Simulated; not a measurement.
# CeSe2Rb, r2SCAN +U with spin-orbit coupling: a self-consistent calculation at fixed positions

Program: an electronic-structure code (development build), plane waves with its own PAW datasets. The cell is a known structure type with other elements put in, then strained and with its atoms displaced. It was generated, and needn't be a real material.

## Input

Lengths are in Å, energies in eV and positions fractional. Keys for the starting density, mixing and convergence are left out.

```yaml
crystal:
  lattice:
    - [2.287963, 3.805883, -0.014333]
    - [-2.27114, 3.796171, -0.016251]
    - [-0.002171, -2.565672, 8.108986]
  atoms:
    - { symbol: Ce, position: [0.545512, 0.494056, 0.494324], spin: 1, spin_axis: [-0.00026, -0.30166, 0.95342] }
    - { symbol: Se, position: [0.185512, 0.219583, 0.698533] }
    - { symbol: Se, position: [0.767621, 0.724, 0.299011] }
    - { symbol: Rb, position: [0.040491, 0.93296, 0.008195] }
kpoints:
  mp_grid: { grid: [5, 5, 3], shift: [0.0, 0.5, 0.5] }
magnetization:
  noncollinear: true
  spin_orbit: true
scf:
  occupations: { method: gaussian, width: 0.1328 }
hamiltonian:
  pseudopotentials: { kind: paw_fr }
  xc: r2scan
  hubbard:
    projectors: all-electron-ortho-atomic
    sites: [{ species: Ce, l: f, u: 5.47, j: 0.54 }]
basis:
  ecutwfc: 500
```

## Result

- Free energy: -20806.1185 eV per cell, -5201.5296 eV per atom (its zero depends on the PAW datasets)
- Energy extrapolated to zero smearing: -20806.1185 eV per cell
- Valence electrons: 53
- k-points at the start of the run: 75
- Spin: spinor wavefunctions
- Total spin moment of the cell: about (0.0, -0.3, 0.9) μB

Electrons near each atom are the smooth valence density's integral over a sphere (radii in Å: Ce 1.40, Se 1.40, Rb 1.40). The spheres may overlap, only waves up to 11 Å⁻¹ are summed, and the values aren't ionic charges. The spin moments are the program's own, under a smooth weight round each atom that overlaps its neighbours', so an atom can show some of a neighbour's spin and they needn't add up to the total.

| Atom | Electrons | Spin moment (x, y, z), μB |
|---|---|---|
| Ce 1 | 9.23 | 0.00, -0.28, 0.87 |
| Se 2 | 15.11 | 0.00, 0.00, -0.01 |
| Se 3 | 15.15 | 0.00, 0.00, -0.01 |
| Rb 4 | 7.46 | 0.00, 0.00, 0.00 |

Eigenvalues of the Hubbard occupation matrices (spin and orbital together):

- Ce 1 4f: 0.00 0.00 0.00 0.00 0.00 0.01 0.01 0.01 0.01 0.01 0.01 0.02 0.02 1.00

Long-wave Fourier components of the smooth valence density, as its integral over the cell times exp(-iG·r), in electrons:

| h k l | d, Å | Re | Im |
|---|---|---|---|
| 0 0 1 | 8.099 | -11.8 | -0.81 |
| 0 0 2 | 4.049 | -8.60 | -0.42 |
| 1 0 0 | 3.865 | 5.58 | 1.40 |
| 0 1 0 | 3.850 | -1.05 | 2.05 |
| 1 1 -1 | 3.760 | 0.34 | 3.25 |
| 1 0 -1 | 3.732 | -13.6 | -6.50 |
| 0 1 -1 | 3.721 | -12.6 | -1.60 |
| 1 1 0 | 3.619 | -11.5 | -8.18 |
| 1 0 1 | 3.287 | 28.8 | 0.33 |
| 0 1 1 | 3.276 | 31.2 | 6.10 |
| 1 1 -2 | 3.234 | 29.8 | 6.18 |
| 1 0 -2 | 3.055 | 7.85 | 2.11 |
| 0 1 -2 | 3.050 | 11.7 | 4.37 |
| 1 1 1 | 2.982 | 11.1 | 5.45 |

This state isn't known to be the ground state. An open f shell has many self-consistent states, and a run often ends in a higher one.
